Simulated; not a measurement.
# MnF3Tl, r2SCAN: a self-consistent calculation at fixed positions

Program: an electronic-structure code (development build), plane waves with its own PAW datasets. The cell is a known structure type with other elements put in, at an estimated volume. It was generated, and needn't be a real material.

## Input

Lengths are in Å, energies in eV and positions fractional. Keys for the starting density, mixing and convergence are left out.

```yaml
crystal:
  lattice:
    - [4.36934712, 0.0, 0.0]
    - [0.0, 4.36934712, 0.0]
    - [0.0, 0.0, 4.36934712]
  atoms:
    - { symbol: Mn, position: [0.0, 0.0, 0.0], spin: 5.0 }
    - { symbol: F, position: [0.5, 0.0, 0.0] }
    - { symbol: F, position: [0.0, 0.5, 0.0] }
    - { symbol: F, position: [0.0, 0.0, 0.5] }
    - { symbol: Tl, position: [0.5, 0.5, 0.5] }
kpoints:
  mp_grid: { grid: [4, 4, 4], shift: [0.5, 0.5, 0.5] }
magnetization:
  spin_polarized: true
scf:
  occupations: { method: fermi_dirac, width: 0.0519 }
hamiltonian:
  pseudopotentials: { kind: paw }
  xc: r2scan
basis:
  ecutwfc: 500
```

## Result

- Free energy: -17795.6864 eV per cell, -3559.1373 eV per atom (its zero depends on the PAW datasets)
- Energy extrapolated to zero smearing: -17795.6864 eV per cell
- Valence electrons: 49
- k-points at the start of the run: 4
- Spin: collinear
- Total spin moment of the cell: about 5.0 μB

Electrons near each atom are the smooth valence density's integral over a sphere (radii in Å: Mn 1.40, F 0.96, Tl 1.40). The spheres may overlap, only waves up to 11 Å⁻¹ are summed, and the values aren't ionic charges. The spin moments are the program's own, from other spheres that don't overlap.

| Atom | Electrons | Spin moment, μB |
|---|---|---|
| Mn 1 | 13.85 | 4.33 |
| F 2 | 6.71 | 0.06 |
| F 3 | 6.71 | 0.06 |
| F 4 | 6.71 | 0.06 |
| Tl 5 | 11.09 | 0.00 |

Long-wave Fourier components of the smooth valence density, as its integral over the cell times exp(-iG·r), in electrons:

| h k l | d, Å | Re | Im |
|---|---|---|---|
| 0 0 1 | 4.369 | 9.17 | 0.00 |
| 0 1 0 | 4.369 | 9.17 | 0.00 |
| 1 0 0 | 4.369 | 9.17 | 0.00 |
| 0 1 1 | 3.090 | 12.0 | 0.00 |
| 0 1 -1 | 3.090 | 12.0 | 0.00 |
| 1 0 1 | 3.090 | 12.0 | 0.00 |
| 1 0 -1 | 3.090 | 12.0 | 0.00 |
| 1 1 0 | 3.090 | 12.0 | 0.00 |
| 1 -1 0 | 3.090 | 12.0 | 0.00 |
| 1 1 1 | 2.523 | -11.3 | 0.00 |
| 1 1 -1 | 2.523 | -11.3 | 0.00 |
| 1 -1 1 | 2.523 | -11.3 | 0.00 |
| 1 -1 -1 | 2.523 | -11.3 | 0.00 |
| 0 0 2 | 2.185 | 26.0 | 0.00 |

This state isn't known to be the ground state.
